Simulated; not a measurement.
# Eu3BeO, PBE: a self-consistent calculation at fixed positions

Program: an electronic-structure code (development build), plane waves with its own PAW datasets. The cell is a known structure type with other elements put in, then strained and with its atoms displaced. It was generated, and needn't be a real material.

## Input

Lengths are in Å, energies in eV and positions fractional. Keys for the starting density, mixing and convergence are left out.

```yaml
crystal:
  lattice:
    - [4.808243, 0.0477, 0.032484]
    - [0.0477, 4.905407, 0.02755]
    - [0.032484, 0.02755, 4.920523]
  atoms:
    - { symbol: Eu, position: [0.504036, 0.01342, 0.004271] }
    - { symbol: Eu, position: [0.011213, 0.499591, 0.996997] }
    - { symbol: Eu, position: [0.983504, 0.977533, 0.528538] }
    - { symbol: Be, position: [0.493672, 0.503241, 0.501696] }
    - { symbol: O, position: [0.979059, 0.996665, 0.004693] }
kpoints:
  mp_grid: { grid: [4, 4, 4], shift: [0.0, 0.0, 0.5] }
magnetization:
  spin_polarized: false
scf:
  occupations: { method: fermi_dirac }
  lower_state_search: "off"
hamiltonian:
  pseudopotentials: { kind: paw }
  xc: pbe
basis:
  ecutwfc: 420
```

## Result

- Free energy: -26942.0973 eV per cell, -5388.4195 eV per atom (its zero depends on the PAW datasets)
- Energy extrapolated to zero smearing: -26940.9281 eV per cell
- Valence electrons: 59
- k-points at the start of the run: 32
- Spin: not polarised

Electrons near each atom are the smooth valence density's integral over a sphere (radii in Å: Eu 1.40, Be 1.31, O 0.95). The spheres may overlap, only waves up to 11 Å⁻¹ are summed, and the values aren't ionic charges.

| Atom | Electrons |
|---|---|
| Eu 1 | 14.85 |
| Eu 2 | 14.81 |
| Eu 3 | 14.82 |
| Be 4 | 1.34 |
| O 5 | 5.69 |

Long-wave Fourier components of the smooth valence density, as its integral over the cell times exp(-iG·r), in electrons:

| h k l | d, Å | Re | Im |
|---|---|---|---|
| 0 0 1 | 4.920 | 17.5 | 2.16 |
| 0 1 0 | 4.904 | 17.1 | 0.86 |
| 1 0 0 | 4.807 | 17.0 | 1.43 |
| 0 1 1 | 3.493 | -5.32 | -1.06 |
| 1 1 0 | 3.467 | -5.53 | 5.28 |
| 1 0 1 | 3.461 | -5.23 | 1.37 |
| 0 1 -1 | 3.454 | -4.67 | -3.61 |
| 1 0 -1 | 3.416 | -4.85 | -3.15 |
| 1 -1 0 | 3.400 | -5.14 | 0.34 |
| 1 1 1 | 2.857 | -23.5 | 1.65 |
| 1 1 -1 | 2.811 | -22.4 | -1.43 |
| 1 -1 1 | 2.799 | -22.9 | 2.47 |
| 1 -1 -1 | 2.795 | -22.9 | -0.66 |
| 0 0 2 | 2.460 | 27.1 | -3.10 |

This state isn't known to be the ground state.
